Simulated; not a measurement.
# Bi4La2Au, PBE: a self-consistent calculation at fixed positions

Program: an electronic-structure code (development build), plane waves with its own PAW datasets. The cell is a crystal's, with a point defect. It was generated, and needn't be a real material.

## Input

Lengths are in Å, energies in eV and positions fractional. Keys for the starting density, mixing and convergence are left out.

```yaml
crystal:
  lattice:
    - [4.65316, 0.069093, -0.007832]
    - [0.069093, 4.782828, 0.002033]
    - [-0.016833, 0.004369, 10.049489]
  atoms:
    - { symbol: Bi, position: [0.209517, 0.270638, 0.841269] }
    - { symbol: Bi, position: [0.753099, 0.797335, 0.166365] }
    - { symbol: La, position: [0.794021, 0.792932, 0.740072] }
    - { symbol: La, position: [0.272318, 0.243007, 0.243515] }
    - { symbol: Bi, position: [0.666753, 0.267291, 0.495569] }
    - { symbol: Bi, position: [0.091034, 0.749672, 0.504061] }
    - { symbol: Au, position: [0.791248, 0.260616, 0.977326] }
kpoints:
  mp_grid: { grid: [4, 4, 2], shift: [0.5, 0.5, 0.0] }
magnetization:
  spin_polarized: false
scf:
  occupations: { method: fermi_dirac }
  lower_state_search: "off"
hamiltonian:
  pseudopotentials: { kind: paw }
  xc: pbe
basis:
  ecutwfc: 420
```

## Result

- Free energy: -75237.9021 eV per cell, -10748.2717 eV per atom (its zero depends on the PAW datasets)
- Energy extrapolated to zero smearing: -75237.8347 eV per cell
- Valence electrons: 101
- k-points at the start of the run: 16
- Spin: not polarised

Electrons near each atom are the smooth valence density's integral over a sphere (radii in Å: Bi 1.40, La 1.40, Au 1.40). The spheres may overlap, only waves up to 11 Å⁻¹ are summed, and the values aren't ionic charges.

| Atom | Electrons |
|---|---|
| Bi 1 | 13.08 |
| Bi 2 | 12.88 |
| La 3 | 8.31 |
| La 4 | 8.19 |
| Bi 5 | 12.91 |
| Bi 6 | 12.98 |
| Au 7 | 18.01 |

Long-wave Fourier components of the smooth valence density, as its integral over the cell times exp(-iG·r), in electrons:

| h k l | d, Å | Re | Im |
|---|---|---|---|
| 0 0 1 | 10.049 | 4.36 | 2.19 |
| 0 0 2 | 5.025 | 13.3 | 3.49 |
| 0 1 0 | 4.781 | 1.80 | -16.0 |
| 1 0 0 | 4.652 | 11.7 | 18.6 |
| 0 1 1 | 4.319 | 7.78 | -18.6 |
| 0 1 -1 | 4.316 | -5.92 | -13.4 |
| 1 0 -1 | 4.227 | -2.42 | 4.11 |
| 1 0 1 | 4.216 | 5.50 | 15.4 |
| 0 1 2 | 3.465 | 16.4 | -16.8 |
| 0 1 -2 | 3.462 | -24.9 | -9.01 |
| 1 0 -2 | 3.419 | -7.17 | 12.3 |
| 1 0 2 | 3.408 | 16.3 | 16.2 |
| 1 1 0 | 3.384 | -0.84 | 11.7 |
| 0 0 3 | 3.350 | -23.0 | 6.59 |

This state isn't known to be the ground state.
